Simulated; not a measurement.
# Ba2Ti2O6, PBE: a self-consistent calculation at fixed positions

Program: an electronic-structure code (development build), plane waves with its own PAW datasets. The cell matches entry 2100860 of the Crystallography Open Database, at 1.002 times its volume per atom.

## Input

Lengths are in Å, energies in eV and positions fractional. Keys for the starting density, mixing and convergence are left out.

```yaml
crystal:
  lattice:
    - [4.00226225, 4.00226225, 0.0]
    - [0.0, 4.00226225, 4.02047346]
    - [4.00226225, 0.0, 4.02047346]
  atoms:
    - { symbol: Ba, position: [0.0, 0.0, 0.0] }
    - { symbol: Ba, position: [0.5, 0.5, 0.5] }
    - { symbol: Ti, position: [0.25, 0.25, 0.25] }
    - { symbol: Ti, position: [0.75, 0.75, 0.75] }
    - { symbol: O, position: [0.0, 0.5, 0.5] }
    - { symbol: O, position: [0.5, 0.0, 0.0] }
    - { symbol: O, position: [0.0, 0.0, 0.5] }
    - { symbol: O, position: [0.5, 0.5, 0.0] }
    - { symbol: O, position: [0.0, 0.5, 0.0] }
    - { symbol: O, position: [0.5, 0.0, 0.5] }
kpoints:
  mp_grid: { grid: [4, 4, 4], shift: [0.0, 0.5, 0.5] }
magnetization:
  spin_polarized: false
scf:
  occupations: { method: gaussian, width: 0.0599 }
hamiltonian:
  pseudopotentials: { kind: paw }
  xc: pbe
basis:
  ecutwfc: 420
```

## Result

- Free energy: -20319.1284 eV per cell, -2031.9128 eV per atom (its zero depends on the PAW datasets)
- Energy extrapolated to zero smearing: -20319.1284 eV per cell
- Valence electrons: 80
- k-points at the start of the run: 11
- Spin: not polarised

Electrons near each atom are the smooth valence density's integral over a sphere (radii in Å: Ba 1.40, Ti 1.40, O 0.95). The spheres may overlap, only waves up to 11 Å⁻¹ are summed, and the values aren't ionic charges.

| Atom | Electrons |
|---|---|
| Ba 1 | 7.46 |
| Ba 2 | 7.46 |
| Ti 3 | 11.66 |
| Ti 4 | 11.66 |
| O 5 | 5.70 |
| O 6 | 5.70 |
| O 7 | 5.70 |
| O 8 | 5.70 |
| O 9 | 5.70 |
| O 10 | 5.70 |

Long-wave Fourier components of the smooth valence density, as its integral over the cell times exp(-iG·r), in electrons:

| h k l | d, Å | Re | Im |
|---|---|---|---|
| 0 1 1 | 4.021 | -17.0 | 0.00 |
| 1 0 1 | 4.002 | -17.0 | 0.00 |
| 1 1 0 | 4.002 | -17.0 | 0.00 |
| 1 0 -1 | 2.836 | 11.1 | 0.00 |
| 1 1 2 | 2.836 | 11.1 | 0.00 |
| 1 2 1 | 2.836 | 11.1 | 0.00 |
| 1 -1 0 | 2.836 | 11.1 | 0.00 |
| 0 1 -1 | 2.830 | 11.1 | 0.00 |
| 2 1 1 | 2.830 | 11.1 | 0.00 |
| 0 0 2 | 2.314 | 14.1 | 0.00 |
| 0 2 0 | 2.314 | 14.1 | 0.00 |
| 2 0 0 | 2.314 | 14.1 | 0.00 |
| 2 2 2 | 2.314 | 14.1 | 0.00 |
| 0 2 2 | 2.010 | 29.8 | 0.00 |

This state isn't known to be the ground state.
